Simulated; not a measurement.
# Te4K4Mn2, a composed functional: a self-consistent calculation at fixed positions

Program: an electronic-structure code (development build), plane waves with its own PAW datasets. The cell is strained, with displaced atoms. It was generated, and needn't be a real material.

## Input

Lengths are in Å, energies in eV and positions fractional. Keys for the starting density, mixing and convergence are left out.

```yaml
crystal:
  lattice:
    - [-0.123242, 0.168921, 6.422111]
    - [7.316154, -0.187441, -0.134091]
    - [3.542923, 6.835043, -3.104768]
  atoms:
    - { symbol: Te, position: [0.885515, 0.316794, 0.778298] }
    - { symbol: Te, position: [0.110328, 0.698861, 0.236653] }
    - { symbol: Te, position: [0.59616, 0.089446, 0.205199] }
    - { symbol: Te, position: [0.406697, 0.912941, 0.76905] }
    - { symbol: K, position: [0.138504, 0.205824, 0.273642] }
    - { symbol: K, position: [0.855211, 0.822307, 0.716616] }
    - { symbol: K, position: [0.314869, 0.488429, 0.700973] }
    - { symbol: K, position: [0.648243, 0.534002, 0.280597] }
    - { symbol: Mn, position: [0.241468, 0.014662, 0.985109] }
    - { symbol: Mn, position: [0.77078, 0.988491, 0.010318] }
kpoints:
  mp_grid: { grid: [3, 3, 3], shift: [0.0, 0.5, 0.5] }
magnetization:
  spin_polarized: false
scf:
  occupations: { method: methfessel_paxton, width: 0.0225 }
  lower_state_search: "off"
hamiltonian:
  pseudopotentials: { kind: paw }
  xc: { exchange: r2scan, correlation: pbesol }
basis:
  ecutwfc: 500
```

## Result

- Free energy: -42020.3520 eV per cell, -4202.0352 eV per atom (its zero depends on the PAW datasets)
- Energy extrapolated to zero smearing: -42020.3520 eV per cell
- Valence electrons: 130
- k-points at the start of the run: 14
- Spin: not polarised

Electrons near each atom are the smooth valence density's integral over a sphere (radii in Å: Te 1.40, K 1.40, Mn 1.40). The spheres may overlap, only waves up to 11 Å⁻¹ are summed, and the values aren't ionic charges.

| Atom | Electrons |
|---|---|
| Te 1 | 14.22 |
| Te 2 | 14.24 |
| Te 3 | 14.25 |
| Te 4 | 14.22 |
| K 5 | 7.85 |
| K 6 | 7.86 |
| K 7 | 7.87 |
| K 8 | 7.85 |
| Mn 9 | 14.23 |
| Mn 10 | 14.30 |

Long-wave Fourier components of the smooth valence density, as its integral over the cell times exp(-iG·r), in electrons:

| h k l | d, Å | Re | Im |
|---|---|---|---|
| 0 0 1 | 7.000 | 30.5 | 0.43 |
| 0 1 0 | 6.612 | 31.6 | 0.65 |
| 0 1 1 | 6.349 | 33.1 | -2.19 |
| 1 0 0 | 5.943 | 2.62 | -0.31 |
| 1 0 -1 | 5.724 | 0.29 | 2.26 |
| 1 -1 -1 | 4.907 | 7.31 | 2.00 |
| 1 1 0 | 4.737 | -3.55 | 0.51 |
| 1 -1 0 | 4.159 | -21.0 | 1.37 |
| 0 1 -1 | 4.024 | 28.6 | -3.39 |
| 1 1 1 | 3.931 | 21.9 | -1.64 |
| 1 1 -1 | 3.914 | -23.2 | 0.79 |
| 1 -1 -2 | 3.890 | 22.2 | -1.20 |
| 1 0 1 | 3.866 | 1.21 | 2.43 |
| 0 1 2 | 3.848 | 24.0 | -4.53 |

This state isn't known to be the ground state.
